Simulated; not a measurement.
# CmO2, r2SCAN: a self-consistent calculation at fixed positions

Program: an electronic-structure code (development build), plane waves with its own PAW datasets. The cell is a known structure type with other elements put in, at an estimated volume. It was generated, and needn't be a real material.

## Input

Lengths are in Å, energies in eV and positions fractional. Keys for the starting density, mixing and convergence are left out.

```yaml
crystal:
  lattice:
    - [0.0, 2.72913919, 2.72913919]
    - [2.72913919, 0.0, 2.72913919]
    - [2.72913919, 2.72913919, 0.0]
  atoms:
    - { symbol: Cm, position: [0.0, 0.0, 0.0], spin: 6.0 }
    - { symbol: O, position: [0.25, 0.25, 0.25] }
    - { symbol: O, position: [0.75, 0.75, 0.75] }
kpoints:
  mp_grid: { grid: [6, 6, 6], shift: [0.0, 0.0, 0.0] }
magnetization:
  spin_polarized: true
scf:
  occupations: { method: gaussian, width: 0.0994 }
hamiltonian:
  pseudopotentials: { kind: paw }
  xc: r2scan
basis:
  ecutwfc: 500
```

## Result

- Free energy: -17340.4350 eV per cell, -5780.1450 eV per atom (its zero depends on the PAW datasets)
- Energy extrapolated to zero smearing: -17340.4311 eV per cell
- Valence electrons: 30
- k-points at the start of the run: 16
- Spin: collinear
- Total spin moment of the cell: about 6.0 μB

Electrons near each atom are the smooth valence density's integral over a sphere (radii in Å: Cm 1.40, O 0.95). The spheres may overlap, only waves up to 11 Å⁻¹ are summed, and the values aren't ionic charges. The spin moments are the program's own, from other spheres that don't overlap.

| Atom | Electrons | Spin moment, μB |
|---|---|---|
| Cm 1 | 15.35 | 5.97 |
| O 2 | 5.69 | -0.20 |
| O 3 | 5.69 | -0.20 |

Long-wave Fourier components of the smooth valence density, as its integral over the cell times exp(-iG·r), in electrons:

| h k l | d, Å | Re | Im |
|---|---|---|---|
| 0 0 1 | 3.151 | 10.0 | 0.00 |
| 0 1 0 | 3.151 | 10.0 | 0.00 |
| 1 0 0 | 3.151 | 10.0 | 0.00 |
| 1 1 1 | 3.151 | 10.0 | 0.00 |
| 0 1 1 | 2.729 | 0.08 | 0.00 |
| 1 0 1 | 2.729 | 0.08 | 0.00 |
| 1 1 0 | 2.729 | 0.08 | 0.00 |
| 0 1 -1 | 1.930 | 10.8 | 0.00 |
| 1 0 -1 | 1.930 | 10.8 | 0.00 |
| 1 1 2 | 1.930 | 10.8 | 0.00 |
| 1 2 1 | 1.930 | 10.8 | 0.00 |
| 1 -1 0 | 1.930 | 10.8 | 0.00 |
| 2 1 1 | 1.930 | 10.8 | 0.00 |
| 1 1 -1 | 1.646 | 3.50 | 0.00 |

This state isn't known to be the ground state. An open f shell has many self-consistent states, and a run often ends in a higher one.
